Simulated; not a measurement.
# NaCrSe2, PBE: a self-consistent calculation at fixed positions

Program: an electronic-structure code (development build), plane waves with its own PAW datasets. The cell is strained, with displaced atoms. It was generated, and needn't be a real material.

## Input

Lengths are in Å, energies in eV and positions fractional. Keys for the starting density, mixing and convergence are left out.

```yaml
crystal:
  lattice:
    - [1.875012, 3.174702, -0.004032]
    - [-1.848396, 3.159335, -0.130519]
    - [0.219738, -2.251749, 6.778576]
  atoms:
    - { symbol: Na, position: [0.486046, 0.499821, 0.50392] }
    - { symbol: Cr, position: [0.016494, 0.017442, 0.001394] }
    - { symbol: Se, position: [0.299878, 0.286343, 0.79621] }
    - { symbol: Se, position: [0.750777, 0.755137, 0.216761] }
kpoints:
  mp_grid: { grid: [6, 6, 3], shift: [0.0, 0.5, 0.5] }
magnetization:
  spin_polarized: false
scf:
  occupations: { method: fermi_dirac, width: 0.1498 }
  lower_state_search: "off"
hamiltonian:
  pseudopotentials: { kind: paw }
  xc: pbe
basis:
  ecutwfc: 420
```

## Result

- Free energy: -15804.2063 eV per cell, -3951.0516 eV per atom (its zero depends on the PAW datasets)
- Energy extrapolated to zero smearing: -15803.9962 eV per cell
- Valence electrons: 55
- k-points at the start of the run: 54
- Spin: not polarised

Electrons near each atom are the smooth valence density's integral over a sphere (radii in Å: Na 1.40, Cr 1.40, Se 1.40). The spheres may overlap, only waves up to 11 Å⁻¹ are summed, and the values aren't ionic charges.

| Atom | Electrons |
|---|---|
| Na 1 | 8.34 |
| Cr 2 | 13.27 |
| Se 3 | 15.15 |
| Se 4 | 15.12 |

Long-wave Fourier components of the smooth valence density, as the integral over the cell of the density times exp(-iG·r), in electrons:

| h k l | d, Å | Re | Im |
|---|---|---|---|
| 0 0 1 | 6.718 | 11.7 | -0.21 |
| 0 0 2 | 3.359 | -3.57 | 1.16 |
| 1 0 0 | 3.198 | -0.54 | -1.06 |
| 1 1 -1 | 3.147 | 2.79 | -2.75 |
| 0 1 -1 | 3.114 | -5.74 | 1.19 |
| 0 1 0 | 3.113 | 0.64 | -0.78 |
| 1 0 -1 | 3.034 | -5.71 | 2.45 |
| 1 1 0 | 2.983 | -4.45 | 4.65 |
| 1 0 1 | 2.760 | 33.7 | -4.33 |
| 1 1 -2 | 2.733 | 34.3 | -4.91 |
| 0 1 -2 | 2.605 | -5.48 | -0.72 |
| 0 1 1 | 2.603 | 32.8 | -4.28 |
| 1 0 -2 | 2.471 | -4.32 | -1.03 |
| 1 1 1 | 2.439 | -6.71 | 0.76 |

This state isn't known to be the ground state. Spin polarisation was switched off, and a magnetic state may lie much lower.
